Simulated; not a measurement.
# Ta2As2, PBE0: a self-consistent calculation at fixed positions

Program: an electronic-structure code (development build), plane waves with its own PAW datasets. The cell is a known structure type with other elements put in, at an estimated volume. It was generated, and needn't be a real material.

## Input

Lengths are in Å, energies in eV and positions fractional. Keys for the starting density, mixing and convergence are left out.

```yaml
crystal:
  lattice:
    - [3.58395, 0.0, 0.0]
    - [-1.791975, 3.103795, 0.0]
    - [0.0, 0.0, 5.804824]
  atoms:
    - { symbol: Ta, position: [0.33333, 0.66667, 0.0] }
    - { symbol: Ta, position: [0.66666, 0.33333, 0.5] }
    - { symbol: As, position: [0.33333, 0.66667, 0.385] }
    - { symbol: As, position: [0.66666, 0.33333, 0.885] }
kpoints:
  mp_grid: { grid: [4, 4, 2], shift: [0, 0, 0] }
magnetization:
  spin_polarized: false
scf:
  occupations: { method: gaussian, width: 0.0533 }
hamiltonian:
  pseudopotentials: { kind: paw }
  xc: pbe0
basis:
  ecutwfc: 420
```

## Result

The hybrid ran on the mesh above. Its free energy and density were then corrected to a 6×6×3 mesh, by adding the change that a PBE run showed between the two meshes.

- Free energy: -29565.7453 eV per cell, -7391.4363 eV per atom (its zero depends on the PAW datasets)
- Valence electrons: 56
- k-points at the start of the run: 8
- Spin: not polarised

Electrons near each atom are the smooth valence density's integral over a sphere (radii in Å: Ta 1.40, As 1.40). The spheres may overlap, only waves up to 11 Å⁻¹ are summed, and the values aren't ionic charges.

| Atom | Electrons |
|---|---|
| Ta 1 | 12.28 |
| Ta 2 | 12.28 |
| As 3 | 15.80 |
| As 4 | 15.80 |

Long-wave Fourier components of the smooth valence density, as its integral over the cell times exp(-iG·r), in electrons:

| h k l | d, Å | Re | Im |
|---|---|---|---|
| 0 1 0 | 3.104 | -17.2 | 0.00 |
| 1 0 0 | 3.104 | -17.2 | 0.00 |
| 1 -1 0 | 3.104 | -17.2 | 0.00 |
| 0 0 2 | 2.902 | 15.2 | 19.7 |
| 0 1 1 | 2.737 | 10.9 | -2.15 |
| 0 1 -1 | 2.737 | -10.9 | -2.15 |
| 1 0 1 | 2.737 | -10.9 | 2.15 |
| 1 0 -1 | 2.737 | 10.9 | 2.15 |
| 1 -1 1 | 2.737 | 10.9 | -2.15 |
| 1 -1 -1 | 2.737 | -10.9 | -2.15 |
| 0 1 2 | 2.120 | -4.86 | -7.59 |
| 0 1 -2 | 2.120 | -4.86 | 7.59 |
| 1 0 2 | 2.120 | -4.86 | -7.59 |
| 1 0 -2 | 2.120 | -4.86 | 7.59 |

This state isn't known to be the ground state.
